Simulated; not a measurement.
# Zn4C4N8, r2SCAN: a self-consistent calculation at fixed positions

Program: an electronic-structure code (development build), plane waves with its own PAW datasets. The cell is strained, with displaced atoms. It was generated, and needn't be a real material.

## Input

Lengths are in Å, energies in eV and positions fractional. Keys for the starting density, mixing and convergence are left out.

```yaml
crystal:
  lattice:
    - [0.030184, -0.010651, 5.481857]
    - [4.377857, -4.413392, 2.774017]
    - [4.404143, 4.469861, -2.725101]
  atoms:
    - { symbol: Zn, position: [0.378414, 0.705723, 0.20459] }
    - { symbol: Zn, position: [0.923862, 0.206713, 0.295243] }
    - { symbol: Zn, position: [0.86914, 0.30339, 0.794352] }
    - { symbol: Zn, position: [0.831349, 0.794925, 0.703387] }
    - { symbol: C, position: [0.430635, 0.691605, 0.813511] }
    - { symbol: C, position: [0.872363, 0.819643, 0.317505] }
    - { symbol: C, position: [0.308447, 0.315467, 0.178128] }
    - { symbol: C, position: [0.371584, 0.181929, 0.682591] }
    - { symbol: "N", position: [0.237774, 0.7405, 0.882052] }
    - { symbol: "N", position: [0.02801, 0.879088, 0.266073] }
    - { symbol: "N", position: [0.101288, 0.270266, 0.120722] }
    - { symbol: "N", position: [0.634882, 0.120894, 0.742498] }
    - { symbol: "N", position: [0.507497, 0.37508, 0.234583] }
    - { symbol: "N", position: [0.735366, 0.7663, 0.387625] }
    - { symbol: "N", position: [0.651894, 0.618452, 0.763081] }
    - { symbol: "N", position: [0.104353, 0.237184, 0.616711] }
kpoints:
  mp_grid: { grid: [4, 3, 3], shift: [0.5, 0.5, 0.5] }
magnetization:
  spin_polarized: false
scf:
  occupations: { method: fermi_dirac }
  lower_state_search: "off"
hamiltonian:
  pseudopotentials: { kind: paw }
  xc: r2scan
basis:
  ecutwfc: 500
```

## Result

- Free energy: -17389.9128 eV per cell, -1086.8696 eV per atom (its zero depends on the PAW datasets)
- Energy extrapolated to zero smearing: -17389.9128 eV per cell
- Valence electrons: 104
- k-points at the start of the run: 18
- Spin: not polarised

Electrons near each atom are the smooth valence density's integral over a sphere (radii in Å: Zn 1.40, C 1.06, N 1.02). The spheres may overlap, only waves up to 11 Å⁻¹ are summed, and the values aren't ionic charges.

| Atom | Electrons |
|---|---|
| Zn 1 | 11.58 |
| Zn 2 | 11.63 |
| Zn 3 | 11.65 |
| Zn 4 | 11.67 |
| C 5 | 5.10 |
| C 6 | 5.13 |
| C 7 | 5.39 |
| C 8 | 5.12 |
| N 9 | 5.39 |
| N 10 | 5.33 |
| N 11 | 5.45 |
| N 12 | 5.36 |
| N 13 | 5.41 |
| N 14 | 5.39 |
| N 15 | 5.31 |
| N 16 | 5.34 |

Long-wave Fourier components of the smooth valence density, as the integral over the cell of the density times exp(-iG·r), in electrons:

| h k l | d, Å | Re | Im |
|---|---|---|---|
| 0 0 1 | 6.282 | -0.17 | 0.11 |
| 0 1 0 | 6.201 | -0.33 | 0.04 |
| 1 1 0 | 4.673 | 10.4 | -11.1 |
| 1 1 -1 | 4.672 | 10.9 | 10.9 |
| 1 0 0 | 4.655 | 11.1 | 10.8 |
| 1 0 -1 | 4.627 | 10.8 | -11.0 |
| 0 1 -1 | 4.436 | -6.78 | 0.03 |
| 0 1 1 | 4.391 | -7.64 | -0.61 |
| 1 0 1 | 3.223 | -19.8 | -9.51 |
| 1 1 1 | 3.220 | 9.08 | -18.1 |
| 1 1 -2 | 3.218 | -18.5 | -8.83 |
| 1 2 -1 | 3.212 | 10.3 | 19.5 |
| 1 2 0 | 3.204 | -18.6 | 10.2 |
| 1 0 -2 | 3.195 | 9.48 | -18.6 |

This state isn't known to be the ground state.
